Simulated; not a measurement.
# Mn3O8Ti2, PBE +U: a self-consistent calculation at fixed positions

Program: an electronic-structure code (development build), plane waves with its own PAW datasets. The cell is a known structure type with other elements put in, at an estimated volume. It was generated, and needn't be a real material.

## Input

Lengths are in Å, energies in eV and positions fractional. Keys for the starting density, mixing and convergence are left out.

```yaml
crystal:
  lattice:
    - [0.0, 5.55213411, 0.0]
    - [5.164976, -2.77606705, 0.0]
    - [1.57458655, 0.0, -4.44402078]
  atoms:
    - { symbol: Mn, position: [0.261, 0.0, 0.0], spin: -2.0 }
    - { symbol: Mn, position: [0.739, 0.0, 0.0], spin: 2.0 }
    - { symbol: O, position: [0.082, 0.164, 0.101] }
    - { symbol: O, position: [0.918, 0.836, 0.899] }
    - { symbol: Mn, position: [0.0, 0.0, 0.5], spin: 2.0 }
    - { symbol: O, position: [0.324, 0.182, 0.61] }
    - { symbol: O, position: [0.142, 0.818, 0.39] }
    - { symbol: O, position: [0.676, 0.818, 0.39] }
    - { symbol: O, position: [0.858, 0.182, 0.61] }
    - { symbol: Ti, position: [0.7202, 0.4404, 0.343], spin: 3.19 }
    - { symbol: Ti, position: [0.2798, 0.5596, 0.657], spin: -3.19 }
    - { symbol: O, position: [0.601, 0.202, 0.066] }
    - { symbol: O, position: [0.399, 0.798, 0.934] }
kpoints:
  mp_grid: { grid: [4, 4, 4], shift: [0.0, 0.0, 0.0] }
magnetization:
  spin_polarized: true
scf:
  occupations: { method: methfessel_paxton, width: 0.2009 }
  lower_state_search: "off"
hamiltonian:
  pseudopotentials: { kind: paw }
  xc: pbe
  hubbard:
    projectors: atomic
    sites:
      - { species: Mn, l: d, u: 5.08, j: 0.85 }
      - { species: Ti, l: d, u: 4.89, j: 0.6 }
basis:
  ecutwfc: 420
```

## Result

- Free energy: -21220.7010 eV per cell, -1632.3616 eV per atom (its zero depends on the PAW datasets)
- Valence electrons: 117
- Spin: collinear
- Total spin moment of the cell: about 3.0 μB

Electrons near each atom are the smooth valence density's integral over a sphere (radii in Å: Mn 1.40, O 0.95, Ti 1.40). The spheres may overlap, only waves up to 11 Å⁻¹ are summed, and the values aren't ionic charges. The spin moments are the program's own, from other spheres that don't overlap.

| Atom | Electrons | Spin moment, μB |
|---|---|---|
| Mn 1 | 17.46 | -2.26 |
| Mn 2 | 17.45 | 2.30 |
| O 3 | 5.94 | 0.01 |
| O 4 | 5.94 | 0.01 |
| Mn 5 | 17.59 | 2.32 |
| O 6 | 5.91 | -0.01 |
| O 7 | 5.90 | 0.00 |
| O 8 | 5.91 | 0.04 |
| O 9 | 5.91 | 0.03 |
| Ti 10 | 10.92 | 1.27 |
| Ti 11 | 10.92 | -1.25 |
| O 12 | 5.86 | -0.02 |
| O 13 | 5.86 | 0.02 |

Long-wave Fourier components of the smooth valence density, as its integral over the cell times exp(-iG·r), in electrons:

| h k l | d, Å | Re | Im |
|---|---|---|---|
| 0 1 0 | 4.868 | 37.9 | 0.00 |
| 1 0 0 | 4.823 | 9.85 | -0.01 |
| 1 -1 0 | 4.823 | 9.79 | 0.00 |
| 0 0 1 | 4.444 | 3.92 | 0.00 |
| 0 1 1 | 4.018 | 18.6 | 0.00 |
| 1 0 1 | 3.576 | 0.96 | 0.00 |
| 1 -1 -1 | 3.576 | 0.96 | 0.00 |
| 1 0 -1 | 3.028 | -24.1 | -0.01 |
| 1 -1 1 | 3.028 | -24.1 | -0.01 |
| 0 1 -1 | 2.843 | 19.4 | -0.01 |
| 1 1 0 | 2.802 | 18.6 | 0.00 |
| 1 -2 0 | 2.802 | 18.6 | 0.00 |
| 2 -1 0 | 2.776 | 4.67 | 0.00 |
| 1 1 1 | 2.756 | -22.4 | -0.01 |

This state isn't known to be the ground state.
